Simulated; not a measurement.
# NaWSi3, a composed functional: a self-consistent calculation at fixed positions

Program: an electronic-structure code (development build), plane waves with its own PAW datasets. The cell is a known structure type with other elements put in, at an estimated volume. It was generated, and needn't be a real material.

## Input

Lengths are in Å, energies in eV and positions fractional. Keys for the starting density, mixing and convergence are left out.

```yaml
crystal:
  lattice:
    - [4.357631, 0.0, 0.0]
    - [0.0, 4.357631, 0.0]
    - [0.0, 0.0, 4.357631]
  atoms:
    - { symbol: Na, position: [0.0, 0.0, 0.0] }
    - { symbol: W, position: [0.5, 0.5, 0.5] }
    - { symbol: Si, position: [0.5, 0.5, 0.0] }
    - { symbol: Si, position: [0.0, 0.5, 0.5] }
    - { symbol: Si, position: [0.5, 0.0, 0.5] }
kpoints:
  mp_grid: { grid: [3, 3, 3], shift: [0, 0, 0] }
magnetization:
  spin_polarized: false
scf:
  occupations: { method: fermi_dirac }
hamiltonian:
  pseudopotentials: { kind: paw }
  xc:
    exchange: hjs_pbesol
    correlation: pbesol
    exx: { coeff: 0.196, omega: 0.266 }
basis:
  ecutwfc: 420
```

## Result

The hybrid ran on the mesh above. Its free energy and density were then corrected to a 4×4×4 mesh, by adding the change that a PBEsol run showed between the two meshes.

- Free energy: -13633.1942 eV per cell, -2726.6388 eV per atom (its zero depends on the PAW datasets)
- Valence electrons: 35
- k-points at the start of the run: 4
- Spin: not polarised

Electrons near each atom are the smooth valence density's integral over a sphere (radii in Å: Na 1.40, W 1.40, Si 1.40). The spheres may overlap, only waves up to 11 Å⁻¹ are summed, and the values aren't ionic charges.

| Atom | Electrons |
|---|---|
| Na 1 | 8.32 |
| W 2 | 13.99 |
| Si 3 | 3.95 |
| Si 4 | 3.95 |
| Si 5 | 3.95 |

Long-wave Fourier components of the smooth valence density, as its integral over the cell times exp(-iG·r), in electrons:

| h k l | d, Å | Re | Im |
|---|---|---|---|
| 0 0 1 | 4.358 | -5.03 | 0.00 |
| 0 1 0 | 4.358 | -5.03 | 0.00 |
| 1 0 0 | 4.358 | -5.03 | 0.00 |
| 0 1 1 | 3.081 | 13.3 | 0.00 |
| 0 1 -1 | 3.081 | 13.3 | 0.00 |
| 1 0 1 | 3.081 | 13.3 | 0.00 |
| 1 0 -1 | 3.081 | 13.3 | 0.00 |
| 1 1 0 | 3.081 | 13.3 | 0.00 |
| 1 -1 0 | 3.081 | 13.3 | 0.00 |
| 1 1 1 | 2.516 | 1.79 | 0.00 |
| 1 1 -1 | 2.516 | 1.79 | 0.00 |
| 1 -1 1 | 2.516 | 1.79 | 0.00 |
| 1 -1 -1 | 2.516 | 1.79 | 0.00 |
| 0 0 2 | 2.179 | 10.6 | 0.00 |

This state isn't known to be the ground state.
